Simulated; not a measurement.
# F6AgSn, PBE: a self-consistent calculation at fixed positions

Program: an electronic-structure code (development build), plane waves with its own PAW datasets. The cell is disordered. It was generated, and needn't be a real material.

## Input

Lengths are in Å, energies in eV and positions fractional. Keys for the starting density, mixing and convergence are left out.

```yaml
crystal:
  lattice:
    - [4.838254, -0.190625, 0.269558]
    - [0.348267, 4.500799, -0.428068]
    - [-0.809868, 0.084229, 5.517789]
  atoms:
    - { symbol: F, position: [0.542152, 0.558665, 0.553024] }
    - { symbol: F, position: [0.23723, 0.92413, 0.745316] }
    - { symbol: F, position: [0.541796, 0.092793, 0.404552] }
    - { symbol: F, position: [0.816438, 0.904425, 0.974256] }
    - { symbol: F, position: [0.83564, 0.87155, 0.609471] }
    - { symbol: F, position: [0.230227, 0.939074, 0.114061] }
    - { symbol: Ag, position: [0.509955, 0.418866, 0.014204] }
    - { symbol: Sn, position: [0.03808, 0.344729, 0.4402] }
kpoints:
  mp_grid: { grid: [4, 4, 3], shift: [0.0, 0.5, 0.0] }
magnetization:
  spin_polarized: false
scf:
  occupations: { method: fermi_dirac }
  lower_state_search: "off"
hamiltonian:
  pseudopotentials: { kind: paw }
  xc: pbe
basis:
  ecutwfc: 420
```

## Result

- Free energy: -18452.1851 eV per cell, -2306.5231 eV per atom (its zero depends on the PAW datasets)
- Energy extrapolated to zero smearing: -18452.0210 eV per cell
- Valence electrons: 75
- k-points at the start of the run: 24
- Spin: not polarised

Electrons near each atom are the smooth valence density's integral over a sphere (radii in Å: F 0.96, Ag 1.40, Sn 1.40). The spheres may overlap, only waves up to 11 Å⁻¹ are summed, and the values aren't ionic charges.

| Atom | Electrons |
|---|---|
| F 1 | 6.53 |
| F 2 | 6.48 |
| F 3 | 6.50 |
| F 4 | 6.48 |
| F 5 | 6.46 |
| F 6 | 6.48 |
| Ag 7 | 17.61 |
| Sn 8 | 11.70 |

Long-wave Fourier components of the smooth valence density, as its integral over the cell times exp(-iG·r), in electrons:

| h k l | d, Å | Re | Im |
|---|---|---|---|
| 0 0 1 | 5.534 | 0.51 | 0.23 |
| 1 0 0 | 4.828 | -10.8 | 0.42 |
| 0 1 0 | 4.515 | 1.03 | -3.98 |
| 1 0 -1 | 3.808 | -9.66 | -4.13 |
| 0 1 -1 | 3.658 | 9.82 | -0.95 |
| 1 0 1 | 3.489 | -13.7 | -0.95 |
| 0 1 1 | 3.358 | -10.6 | 5.62 |
| 1 1 0 | 3.339 | 9.84 | 2.15 |
| 1 -1 0 | 3.258 | 15.1 | -6.87 |
| 1 1 -1 | 3.031 | 18.6 | 3.34 |
| 1 -1 1 | 2.812 | 12.6 | -6.74 |
| 1 -1 -1 | 2.803 | 10.0 | -21.4 |
| 0 0 2 | 2.767 | 24.6 | -4.15 |
| 1 1 1 | 2.712 | 15.7 | 11.8 |

This state isn't known to be the ground state.
